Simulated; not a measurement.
# C4O8, PBE: a self-consistent calculation at fixed positions

Program: an electronic-structure code (development build), plane waves with its own PAW datasets. The cell is disordered. It was generated, and needn't be a real material.

## Input

Lengths are in Å, energies in eV and positions fractional. Keys for the starting density, mixing and convergence are left out.

```yaml
crystal:
  lattice:
    - [6.525731, -0.946797, -0.532306]
    - [-1.731638, 6.210155, -0.936442]
    - [-0.385083, -0.252355, 5.25866]
  atoms:
    - { symbol: C, position: [0.800207, 0.96678, 0.936135] }
    - { symbol: C, position: [0.062753, 0.743313, 0.724213] }
    - { symbol: C, position: [0.537266, 0.992277, 0.489051] }
    - { symbol: C, position: [0.820344, 0.343071, 0.323229] }
    - { symbol: O, position: [0.768719, 0.382221, 0.813313] }
    - { symbol: O, position: [0.455446, 0.023138, 0.995274] }
    - { symbol: O, position: [0.297931, 0.368827, 0.536507] }
    - { symbol: O, position: [0.540641, 0.567386, 0.992347] }
    - { symbol: O, position: [0.948701, 0.74683, 0.21543] }
    - { symbol: O, position: [0.239774, 0.61694, 0.174089] }
    - { symbol: O, position: [0.660963, 0.660574, 0.4879] }
    - { symbol: O, position: [0.216466, 0.226112, 0.043793] }
kpoints:
  mp_grid: { grid: [3, 3, 4], shift: [0.5, 0.0, 0.0] }
magnetization:
  spin_polarized: false
scf:
  occupations: { method: fermi_dirac, width: 0.036 }
  lower_state_search: "off"
hamiltonian:
  pseudopotentials: { kind: paw }
  xc: pbe
basis:
  ecutwfc: 420
```

## Result

- Free energy: -5477.4289 eV per cell, -456.4524 eV per atom (its zero depends on the PAW datasets)
- Energy extrapolated to zero smearing: -5477.3904 eV per cell
- Valence electrons: 64
- k-points at the start of the run: 19
- Spin: not polarised

Electrons near each atom are the smooth valence density's integral over a sphere (radii in Å: C 1.06, O 0.95). The spheres may overlap, only waves up to 11 Å⁻¹ are summed, and the values aren't ionic charges.

| Atom | Electrons |
|---|---|
| C 1 | 2.70 |
| C 2 | 2.66 |
| C 3 | 2.68 |
| C 4 | 2.67 |
| O 5 | 5.09 |
| O 6 | 5.10 |
| O 7 | 5.03 |
| O 8 | 5.02 |
| O 9 | 5.08 |
| O 10 | 5.05 |
| O 11 | 5.07 |
| O 12 | 5.04 |

Long-wave Fourier components of the smooth valence density, as its integral over the cell times exp(-iG·r), in electrons:

| h k l | d, Å | Re | Im |
|---|---|---|---|
| 1 0 0 | 5.933 | -5.62 | 1.07 |
| 0 1 0 | 5.820 | -9.23 | 3.42 |
| 1 -1 0 | 5.466 | 3.91 | -3.34 |
| 0 0 1 | 5.061 | 8.90 | -3.95 |
| 0 1 -1 | 4.395 | -1.52 | -3.06 |
| 1 0 -1 | 4.385 | 4.65 | -0.33 |
| 1 -1 1 | 3.748 | -0.06 | -2.30 |
| 1 -1 -1 | 3.679 | -4.18 | -1.27 |
| 1 1 0 | 3.484 | -5.71 | 1.76 |
| 1 0 1 | 3.473 | -5.84 | -6.54 |
| 0 1 1 | 3.423 | 9.87 | -0.92 |
| 1 1 -1 | 3.349 | -1.91 | -3.72 |
| 2 -1 0 | 3.257 | 4.79 | -8.50 |
| 1 -2 0 | 3.201 | -9.76 | -2.45 |

This state isn't known to be the ground state.
